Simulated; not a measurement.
# F6KTl2Mo, PBE: a self-consistent calculation at fixed positions

Program: an electronic-structure code (development build), plane waves with its own PAW datasets. The cell is strained, with displaced atoms. It was generated, and needn't be a real material.

## Input

Lengths are in Å, energies in eV and positions fractional. Keys for the starting density, mixing and convergence are left out.

```yaml
crystal:
  lattice:
    - [-0.092673, 4.657313, 4.645428]
    - [4.357748, 0.004389, 4.548367]
    - [4.377844, 4.580347, -0.015707]
  atoms:
    - { symbol: F, position: [0.755931, 0.233487, 0.270743] }
    - { symbol: F, position: [0.224914, 0.78717, 0.230475] }
    - { symbol: F, position: [0.216116, 0.771216, 0.776916] }
    - { symbol: F, position: [0.801838, 0.210685, 0.734215] }
    - { symbol: F, position: [0.201796, 0.279976, 0.730523] }
    - { symbol: F, position: [0.777603, 0.782987, 0.226747] }
    - { symbol: K, position: [0.558471, 0.52069, 0.499406] }
    - { symbol: Tl, position: [0.227092, 0.234569, 0.251965] }
    - { symbol: Tl, position: [0.772088, 0.679226, 0.775687] }
    - { symbol: Mo, position: [0.022752, 0.028202, 0.973421] }
kpoints:
  mp_grid: { grid: [4, 4, 4], shift: [0.0, 0.0, 0.0] }
magnetization:
  spin_polarized: false
scf:
  occupations: { method: fermi_dirac }
  lower_state_search: "off"
hamiltonian:
  pseudopotentials: { kind: paw }
  xc: pbe
basis:
  ecutwfc: 420
```

## Result

- Free energy: -34235.1560 eV per cell, -3423.5156 eV per atom (its zero depends on the PAW datasets)
- Energy extrapolated to zero smearing: -34234.9546 eV per cell
- Valence electrons: 91
- k-points at the start of the run: 36
- Spin: not polarised

Electrons near each atom are the smooth valence density's integral over a sphere (radii in Å: F 0.96, K 1.40, Tl 1.40, Mo 1.40). The spheres may overlap, only waves up to 11 Å⁻¹ are summed, and the values aren't ionic charges.

| Atom | Electrons |
|---|---|
| F 1 | 6.66 |
| F 2 | 6.66 |
| F 3 | 6.70 |
| F 4 | 6.69 |
| F 5 | 6.69 |
| F 6 | 6.67 |
| K 7 | 8.06 |
| Tl 8 | 11.07 |
| Tl 9 | 11.09 |
| Mo 10 | 12.52 |

Long-wave Fourier components of the smooth valence density, as its integral over the cell times exp(-iG·r), in electrons:

| h k l | d, Å | Re | Im |
|---|---|---|---|
| 1 0 0 | 5.348 | 15.0 | 1.20 |
| 0 0 1 | 5.230 | 5.75 | 1.57 |
| 1 1 1 | 5.202 | 7.12 | 1.51 |
| 0 1 0 | 5.199 | 5.15 | -1.95 |
| 1 0 1 | 4.616 | 10.7 | 0.74 |
| 1 1 0 | 4.603 | 10.7 | -10.0 |
| 0 1 1 | 4.413 | 11.0 | -1.63 |
| 2 1 1 | 3.288 | 16.2 | -3.76 |
| 0 1 -1 | 3.231 | 16.0 | 7.93 |
| 1 0 -1 | 3.226 | 16.5 | -7.19 |
| 1 -1 0 | 3.215 | 16.5 | -2.02 |
| 1 1 2 | 3.165 | 15.9 | 1.44 |
| 1 2 1 | 3.147 | 13.8 | 4.23 |
| 2 0 1 | 2.803 | 0.92 | 4.31 |

This state isn't known to be the ground state.
